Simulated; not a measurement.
# Ga2SiCo3Ho3, PBE: a self-consistent calculation at fixed positions

Program: an electronic-structure code (development build), plane waves with its own PAW datasets. The cell is a known structure type with other elements put in, at an estimated volume. It was generated, and needn't be a real material.

## Input

Lengths are in Å, energies in eV and positions fractional. Keys for the starting density, mixing and convergence are left out.

```yaml
crystal:
  lattice:
    - [3.412292, 5.910263, 0.0]
    - [-3.412292, 5.910263, 0.0]
    - [0.0, 0.0, 4.166102]
  atoms:
    - { symbol: Ga, position: [0.3333, 0.3334, 0.0] }
    - { symbol: Ga, position: [0.6667, 0.6666, 0.0] }
    - { symbol: Si, position: [0.0, 0.0, 0.5] }
    - { symbol: Co, position: [0.237, 0.763, 0.0] }
    - { symbol: Co, position: [0.763, 0.0, 0.0] }
    - { symbol: Co, position: [0.0, 0.237, 0.0] }
    - { symbol: Ho, position: [0.567, 0.433, 0.5] }
    - { symbol: Ho, position: [0.433, 0.0, 0.5] }
    - { symbol: Ho, position: [0.0, 0.567, 0.5] }
kpoints:
  mp_grid: { grid: [3, 3, 4], shift: [0.0, 0.0, 0.5] }
magnetization:
  spin_polarized: false
scf:
  occupations: { method: cold, width: 0.082 }
  lower_state_search: "off"
hamiltonian:
  pseudopotentials: { kind: paw }
  xc: pbe
basis:
  ecutwfc: 420
```

## Result

- Free energy: -57532.0505 eV per cell, -6392.4501 eV per atom (its zero depends on the PAW datasets)
- Energy extrapolated to zero smearing: -57532.0509 eV per cell
- Valence electrons: 144
- k-points at the start of the run: 8
- Spin: not polarised

Electrons near each atom are the smooth valence density's integral over a sphere (radii in Å: Ga 1.40, Si 1.40, Co 1.39, Ho 1.40). The spheres may overlap, only waves up to 11 Å⁻¹ are summed, and the values aren't ionic charges.

| Atom | Electrons |
|---|---|
| Ga 1 | 12.21 |
| Ga 2 | 12.21 |
| Si 3 | 3.29 |
| Co 4 | 16.41 |
| Co 5 | 16.41 |
| Co 6 | 16.41 |
| Ho 7 | 19.00 |
| Ho 8 | 19.00 |
| Ho 9 | 19.00 |

Long-wave Fourier components of the smooth valence density, as its integral over the cell times exp(-iG·r), in electrons:

| h k l | d, Å | Re | Im |
|---|---|---|---|
| 0 1 0 | 5.910 | -5.74 | 0.00 |
| 1 0 0 | 5.910 | -5.73 | 0.00 |
| 1 1 0 | 5.910 | -5.73 | 0.00 |
| 0 0 1 | 4.166 | 13.5 | 0.00 |
| 1 -1 0 | 3.412 | -7.19 | 1.55 |
| 1 2 0 | 3.412 | -7.19 | 1.55 |
| 2 1 0 | 3.412 | -7.19 | -1.55 |
| 0 1 1 | 3.405 | 16.5 | 0.00 |
| 0 1 -1 | 3.405 | 16.5 | 0.00 |
| 1 0 1 | 3.405 | 16.5 | 0.00 |
| 1 0 -1 | 3.405 | 16.5 | 0.00 |
| 1 1 1 | 3.405 | 16.5 | 0.00 |
| 1 1 -1 | 3.405 | 16.5 | 0.00 |
| 0 2 0 | 2.955 | 11.1 | 0.00 |

This state isn't known to be the ground state.
